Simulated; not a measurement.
# NaCl2, r2SCAN: a self-consistent calculation at fixed positions

Program: an electronic-structure code (development build), plane waves with its own PAW datasets. The system is an isolated atom, molecule or cluster in a periodic box.

## Input

Lengths are in Å, energies in eV and positions fractional. Keys for the starting density, mixing and convergence are left out.

```yaml
crystal:
  lattice:
    - [8.747211, 0.0, 0.0]
    - [0.0, 13.356933, 0.0]
    - [0.0, 0.0, 10.357731]
  atoms:
    - { symbol: Na, position: [0.497325192, 0.499377519, 0.494947841] }
    - { symbol: Cl, position: [0.512020996, 0.319568501, 0.587896696] }
    - { symbol: Cl, position: [0.487979004, 0.680431499, 0.412103304] }
kpoints:
  mp_grid: { grid: [1, 1, 1], shift: [0.0, 0.0, 0.0] }
magnetization:
  spin_polarized: false
scf:
  occupations: { method: fermi_dirac }
  lower_state_search: "off"
hamiltonian:
  pseudopotentials: { kind: paw }
  xc: r2scan
total_charge: 1
basis:
  ecutwfc: 500
```

## Result

- Free energy: -3648.6356 eV per cell, -1216.2119 eV per atom (its zero depends on the PAW datasets)
- Energy extrapolated to zero smearing: -3648.3829 eV per cell
- Valence electrons: 22
- k-points at the start of the run: 1
- Spin: not polarised

Electrons near each atom are the smooth valence density's integral over a sphere (radii in Å: Na 1.40, Cl 1.28). The spheres may overlap, only waves up to 11 Å⁻¹ are summed, and the values aren't ionic charges.

| Atom | Electrons |
|---|---|
| Na 1 | 8.18 |
| Cl 2 | 5.82 |
| Cl 3 | 5.83 |

Long-wave Fourier components of the smooth valence density, as its integral over the cell times exp(-iG·r), in electrons:

| h k l | d, Å | Re | Im |
|---|---|---|---|
| 0 1 0 | 13.357 | -13.8 | -0.03 |
| 0 0 1 | 10.358 | -19.1 | -0.26 |
| 1 0 0 | 8.747 | -20.6 | -0.14 |
| 0 1 1 | 8.185 | 18.5 | 0.28 |
| 0 1 -1 | 8.185 | 6.65 | -0.22 |
| 1 1 0 | 7.318 | 14.0 | 0.16 |
| 1 -1 0 | 7.318 | 12.3 | 0.10 |
| 1 0 1 | 6.683 | 17.5 | 0.38 |
| 1 0 -1 | 6.683 | 18.5 | -0.12 |
| 0 2 0 | 6.678 | 0.33 | 0.06 |
| 1 1 1 | 5.977 | -17.9 | -0.41 |
| 1 1 -1 | 5.977 | -7.43 | 0.09 |
| 1 -1 1 | 5.977 | -5.70 | -0.35 |
| 1 -1 -1 | 5.977 | -16.9 | 0.14 |

This state isn't known to be the ground state.
